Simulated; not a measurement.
# O6Cr2, r2SCAN: a self-consistent calculation at fixed positions

Program: an electronic-structure code (development build), plane waves with its own PAW datasets. The cell is strained, with displaced atoms. It was generated, and needn't be a real material.

## Input

Lengths are in Å, energies in eV and positions fractional. Keys for the starting density, mixing and convergence are left out.

```yaml
crystal:
  lattice:
    - [2.44522164, 4.36397011, 0.00015962]
    - [2.44122446, -4.36173305, -0.00606505]
    - [0.00708183, -0.00417767, -5.86232755]
  atoms:
    - { symbol: O, position: [0.15401629, 0.47218044, 0.76551855] }
    - { symbol: O, position: [0.47392014, 0.14949847, 0.25115645] }
    - { symbol: Cr, position: [0.91379548, 0.08126522, 0.7348513] }
    - { symbol: Cr, position: [0.10700804, 0.90038906, 0.24989501] }
    - { symbol: O, position: [0.87382869, 0.89142573, 0.00649036] }
    - { symbol: O, position: [0.86676303, 0.86959454, 0.49857016] }
    - { symbol: O, position: [0.67522621, 0.22739067, 0.75416505] }
    - { symbol: O, position: [0.18279099, 0.65693783, 0.25120542] }
kpoints:
  mp_grid: { grid: [4, 4, 3], shift: [0.0, 0.0, 0.0] }
magnetization:
  spin_polarized: false
scf:
  occupations: { method: tetrahedron }
  lower_state_search: "off"
hamiltonian:
  pseudopotentials: { kind: paw }
  xc: r2scan
basis:
  ecutwfc: 500
```

## Result

- Free energy: -10170.0396 eV per cell, -1271.2550 eV per atom (its zero depends on the PAW datasets)
- Valence electrons: 64
- k-points at the start of the run: 26
- Spin: not polarised

Electrons near each atom are the smooth valence density's integral over a sphere (radii in Å: O 0.95, Cr 1.40). The spheres may overlap, only waves up to 11 Å⁻¹ are summed, and the values aren't ionic charges.

| Atom | Electrons |
|---|---|
| O 1 | 5.54 |
| O 2 | 5.65 |
| Cr 3 | 15.66 |
| Cr 4 | 16.73 |
| O 5 | 5.68 |
| O 6 | 5.76 |
| O 7 | 5.52 |
| O 8 | 5.91 |

Long-wave Fourier components of the smooth valence density, as the integral over the cell of the density times exp(-iG·r), in electrons:

| h k l | d, Å | Re | Im |
|---|---|---|---|
| 0 0 1 | 5.862 | -0.49 | -0.28 |
| 1 -1 0 | 4.363 | 4.22 | -1.11 |
| 1 0 0 | 4.265 | 22.5 | 1.26 |
| 0 1 0 | 4.262 | 21.7 | 2.21 |
| 1 -1 -1 | 3.502 | 23.8 | -2.29 |
| 1 -1 1 | 3.498 | -25.2 | 2.36 |
| 0 1 1 | 3.452 | 15.6 | -4.11 |
| 1 0 1 | 3.451 | -16.9 | 2.98 |
| 1 0 -1 | 3.447 | 16.1 | -4.70 |
| 0 1 -1 | 3.442 | -17.2 | 3.62 |
| 0 0 2 | 2.931 | -26.3 | -0.81 |
| 2 -1 0 | 2.500 | 6.30 | 14.5 |
| 1 -2 0 | 2.498 | 8.91 | -12.3 |
| 1 1 0 | 2.443 | 15.6 | 18.0 |

This state isn't known to be the ground state. Spin polarisation was switched off, and a magnetic state may lie much lower.
